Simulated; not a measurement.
# HfN4H12F2, r2SCAN: a self-consistent calculation at fixed positions

Program: an electronic-structure code (development build), plane waves with its own PAW datasets. The system is an isolated atom, molecule or cluster in a periodic box.

## Input

Lengths are in Å, energies in eV and positions fractional. Keys for the starting density, mixing and convergence are left out.

```yaml
crystal:
  lattice:
    - [16.163728, 0.0, 0.0]
    - [0.0, 16.163728, 0.0]
    - [0.0, 0.0, 16.163728]
  atoms:
    - { symbol: Hf, position: [0.5, 0.5, 0.5] }
    - { symbol: "N", position: [0.63852265, 0.5, 0.5] }
    - { symbol: H, position: [0.661240181, 0.5, 0.558873259] }
    - { symbol: H, position: [0.661240181, 0.449014262, 0.470563371] }
    - { symbol: H, position: [0.661240181, 0.550985738, 0.470563371] }
    - { symbol: "N", position: [0.5, 0.63852265, 0.5] }
    - { symbol: H, position: [0.5, 0.661240181, 0.558873259] }
    - { symbol: H, position: [0.550985738, 0.661240181, 0.470563371] }
    - { symbol: H, position: [0.449014262, 0.661240181, 0.470563371] }
    - { symbol: "N", position: [0.36147735, 0.5, 0.5] }
    - { symbol: H, position: [0.338759819, 0.5, 0.558873259] }
    - { symbol: H, position: [0.338759819, 0.550985738, 0.470563371] }
    - { symbol: H, position: [0.338759819, 0.449014262, 0.470563371] }
    - { symbol: "N", position: [0.5, 0.36147735, 0.5] }
    - { symbol: H, position: [0.5, 0.338759819, 0.558873259] }
    - { symbol: H, position: [0.449014262, 0.338759819, 0.470563371] }
    - { symbol: H, position: [0.550985738, 0.338759819, 0.470563371] }
    - { symbol: F, position: [0.5, 0.5, 0.630580867] }
    - { symbol: F, position: [0.5, 0.5, 0.369419133] }
kpoints:
  mp_grid: { grid: [1, 1, 1], shift: [0.0, 0.0, 0.0] }
magnetization:
  spin_polarized: false
scf:
  occupations: { method: fermi_dirac, width: 0.0202 }
  lower_state_search: "off"
hamiltonian:
  pseudopotentials: { kind: paw }
  xc: r2scan
basis:
  ecutwfc: 500
```

## Result

- Free energy: -19088.8473 eV per cell, -1004.6762 eV per atom (its zero depends on the PAW datasets)
- Energy extrapolated to zero smearing: -19088.8200 eV per cell
- Valence electrons: 72
- k-points at the start of the run: 1
- Spin: not polarised

Electrons near each atom are the smooth valence density's integral over a sphere (radii in Å: Hf 1.40, N 1.02, H 0.66, F 0.96). The spheres may overlap, only waves up to 11 Å⁻¹ are summed, and the values aren't ionic charges.

| Atom | Electrons |
|---|---|
| Hf 1 | 24.12 |
| N 2 | 5.54 |
| H 3 | 0.94 |
| H 4 | 0.95 |
| H 5 | 0.95 |
| N 6 | 5.54 |
| H 7 | 0.94 |
| H 8 | 0.95 |
| H 9 | 0.95 |
| N 10 | 5.54 |
| H 11 | 0.94 |
| H 12 | 0.95 |
| H 13 | 0.95 |
| N 14 | 5.54 |
| H 15 | 0.94 |
| H 16 | 0.95 |
| H 17 | 0.95 |
| F 18 | 6.70 |
| F 19 | 6.69 |

Long-wave Fourier components of the smooth valence density, as its integral over the cell times exp(-iG·r), in electrons:

| h k l | d, Å | Re | Im |
|---|---|---|---|
| 0 0 1 | 16.164 | -65.8 | -0.07 |
| 0 1 0 | 16.164 | -64.5 | 0.00 |
| 1 0 0 | 16.164 | -64.5 | 0.00 |
| 0 1 1 | 11.430 | 58.6 | 0.01 |
| 0 1 -1 | 11.430 | 58.6 | -0.01 |
| 1 0 1 | 11.430 | 58.6 | 0.01 |
| 1 0 -1 | 11.430 | 58.6 | -0.01 |
| 1 1 0 | 11.430 | 57.4 | 0.00 |
| 1 -1 0 | 11.430 | 57.4 | 0.00 |
| 1 1 1 | 9.332 | -51.8 | 0.01 |
| 1 1 -1 | 9.332 | -51.8 | -0.01 |
| 1 -1 1 | 9.332 | -51.8 | 0.01 |
| 1 -1 -1 | 9.332 | -51.8 | -0.01 |
| 0 0 2 | 8.082 | 51.2 | 0.21 |

This state isn't known to be the ground state.
